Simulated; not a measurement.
# Li4Mn4Cl8, PBE +U: a self-consistent calculation at fixed positions

Program: an electronic-structure code (development build), plane waves with its own PAW datasets. The cell is a known structure type with other elements put in, at an estimated volume. It was generated, and needn't be a real material.

## Input

Lengths are in Å, energies in eV and positions fractional. Keys for the starting density, mixing and convergence are left out.

```yaml
crystal:
  lattice:
    - [5.65827983, 0.0, 0.0]
    - [0.0, 14.23105584, 0.0]
    - [0.0, 0.0, 3.47364457]
  atoms:
    - { symbol: Li, position: [0.25, 0.05805, 0.25] }
    - { symbol: Li, position: [0.25, 0.55805, 0.25] }
    - { symbol: Li, position: [0.75, 0.44195, 0.75] }
    - { symbol: Li, position: [0.75, 0.94195, 0.75] }
    - { symbol: Mn, position: [0.25, 0.317385, 0.25], spin: 4.5 }
    - { symbol: Mn, position: [0.25, 0.817385, 0.25], spin: -4.5 }
    - { symbol: Mn, position: [0.75, 0.182615, 0.75], spin: 4.5 }
    - { symbol: Mn, position: [0.75, 0.682615, 0.75], spin: -4.5 }
    - { symbol: Cl, position: [0.75, 0.07115, 0.25] }
    - { symbol: Cl, position: [0.75, 0.57115, 0.25] }
    - { symbol: Cl, position: [0.25, 0.42885, 0.75] }
    - { symbol: Cl, position: [0.25, 0.92885, 0.75] }
    - { symbol: Cl, position: [0.75, 0.29965, 0.25] }
    - { symbol: Cl, position: [0.75, 0.79965, 0.25] }
    - { symbol: Cl, position: [0.25, 0.20035, 0.75] }
    - { symbol: Cl, position: [0.25, 0.70035, 0.75] }
  symmetry: { detect: false, time_reversal: true }
kpoints:
  mp_grid: { grid: [3, 2, 5], shift: [0.0, 0.0, 0.0] }
magnetization:
  spin_polarized: true
scf:
  occupations: { method: cold, width: 0.102 }
  lower_state_search: "off"
hamiltonian:
  pseudopotentials: { kind: paw }
  xc: pbe
  hubbard:
    projectors: all-electron-ortho-atomic
    sites: [{ species: Mn, l: d, u: 4.12, j: 0.52 }]
basis:
  ecutwfc: 420
```

## Result

- Free energy: -25057.9827 eV per cell, -1566.1239 eV per atom (its zero depends on the PAW datasets)
- Energy extrapolated to zero smearing: -25057.9827 eV per cell
- Valence electrons: 128
- k-points at the start of the run: 16
- Spin: collinear
- Total spin moment of the cell: about 0.0 μB

Electrons near each atom are the smooth valence density's integral over a sphere (radii in Å: Li 1.40, Mn 1.40, Cl 1.28). The spheres may overlap, only waves up to 11 Å⁻¹ are summed, and the values aren't ionic charges. The spin moments are the program's own, from other spheres that don't overlap.

| Atom | Electrons | Spin moment, μB |
|---|---|---|
| Li 1 | 2.51 | 0.00 |
| Li 2 | 2.51 | 0.00 |
| Li 3 | 2.51 | 0.00 |
| Li 4 | 2.51 | 0.00 |
| Mn 5 | 14.39 | 3.42 |
| Mn 6 | 14.39 | -3.42 |
| Mn 7 | 14.39 | 3.42 |
| Mn 8 | 14.39 | -3.42 |
| Cl 9 | 6.36 | 0.02 |
| Cl 10 | 6.36 | -0.02 |
| Cl 11 | 6.36 | 0.02 |
| Cl 12 | 6.36 | -0.02 |
| Cl 13 | 6.33 | 0.04 |
| Cl 14 | 6.33 | -0.04 |
| Cl 15 | 6.33 | 0.04 |
| Cl 16 | 6.33 | -0.04 |

Long-wave Fourier components of the smooth valence density, as its integral over the cell times exp(-iG·r), in electrons:

| h k l | d, Å | Re | Im |
|---|---|---|---|
| 0 2 0 | 7.115 | -33.8 | 0.00 |
| 1 2 0 | 4.429 | 35.6 | 0.08 |
| 1 -2 0 | 4.429 | -35.6 | -0.08 |
| 0 4 0 | 3.558 | -2.97 | 0.00 |
| 0 2 1 | 3.122 | 24.5 | -0.09 |
| 0 2 -1 | 3.122 | -24.5 | -0.09 |
| 1 4 0 | 3.012 | -21.6 | 0.04 |
| 1 -4 0 | 3.012 | 21.6 | -0.04 |
| 1 0 1 | 2.960 | -21.0 | -0.02 |
| 1 0 -1 | 2.960 | 21.3 | 0.02 |
| 2 0 0 | 2.829 | -73.6 | 0.00 |
| 1 2 1 | 2.733 | 18.8 | -0.08 |
| 1 2 -1 | 2.733 | -19.1 | 0.19 |
| 1 -2 1 | 2.733 | 18.8 | -0.08 |

This state isn't known to be the ground state.
